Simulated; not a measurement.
# LiCO4Si, a composed functional: a self-consistent calculation at fixed positions

Program: an electronic-structure code (development build), plane waves with its own PAW datasets. The cell is a known structure type with other elements put in, at an estimated volume. It was generated, and needn't be a real material.

## Input

Lengths are in Å, energies in eV and positions fractional. Keys for the starting density, mixing and convergence are left out.

```yaml
crystal:
  lattice:
    - [0.0, 4.371287, 0.0]
    - [4.371287, 0.0, 0.0]
    - [2.185643, 2.185643, -3.383076]
  atoms:
    - { symbol: Li, position: [0.5, 0.5, 0.0] }
    - { symbol: C, position: [0.75, 0.25, 0.5] }
    - { symbol: O, position: [0.283, 0.3984, 0.743] }
    - { symbol: O, position: [0.6016, 0.026, 0.257] }
    - { symbol: O, position: [0.974, 0.8586, 0.743] }
    - { symbol: O, position: [0.1414, 0.717, 0.257] }
    - { symbol: Si, position: [0.0, 0.0, 0.0] }
kpoints:
  mp_grid: { grid: [3, 3, 4], shift: [0, 0, 0] }
magnetization:
  spin_polarized: false
scf:
  occupations: { method: cold, width: 0.0718 }
hamiltonian:
  pseudopotentials: { kind: paw }
  xc:
    exchange: pbe
    correlation: pbe
    exx: { coeff: 0.453, omega: 0.274 }
basis:
  ecutwfc: 420
```

## Result

The hybrid ran on the mesh above. Its free energy and density were then corrected to a 5×5×5 mesh, by adding the change that a PBE run showed between the two meshes.

- Free energy: -3351.4733 eV per cell, -478.7819 eV per atom (its zero depends on the PAW datasets)
- Valence electrons: 35
- k-points at the start of the run: 19
- Spin: not polarised

Electrons near each atom are the smooth valence density's integral over a sphere (radii in Å: Li 1.40, C 1.06, O 0.95, Si 1.40). The spheres may overlap, only waves up to 11 Å⁻¹ are summed, and the values aren't ionic charges.

| Atom | Electrons |
|---|---|
| Li 1 | 3.38 |
| C 2 | 2.85 |
| O 3 | 5.72 |
| O 4 | 5.72 |
| O 5 | 5.72 |
| O 6 | 5.72 |
| Si 7 | 7.61 |

Long-wave Fourier components of the smooth valence density, as its integral over the cell times exp(-iG·r), in electrons:

| h k l | d, Å | Re | Im |
|---|---|---|---|
| 0 1 0 | 3.672 | 2.44 | 2.57 |
| 0 1 1 | 3.672 | 2.44 | -2.57 |
| 1 0 0 | 3.672 | 2.43 | -2.57 |
| 1 0 1 | 3.672 | 2.43 | 2.57 |
| 0 0 1 | 3.383 | 0.20 | -0.01 |
| 1 -1 0 | 3.091 | -0.34 | 0.00 |
| 1 1 1 | 3.091 | -0.33 | 0.00 |
| 1 -1 -1 | 2.282 | 3.28 | -11.7 |
| 1 1 0 | 2.282 | 3.28 | 11.7 |
| 1 1 2 | 2.282 | 3.28 | -11.7 |
| 1 -1 1 | 2.282 | 3.28 | 11.7 |
| 0 2 1 | 2.186 | -6.09 | 0.00 |
| 2 0 1 | 2.186 | -6.09 | 0.00 |
| 0 1 2 | 2.004 | -3.43 | -3.66 |

This state isn't known to be the ground state.
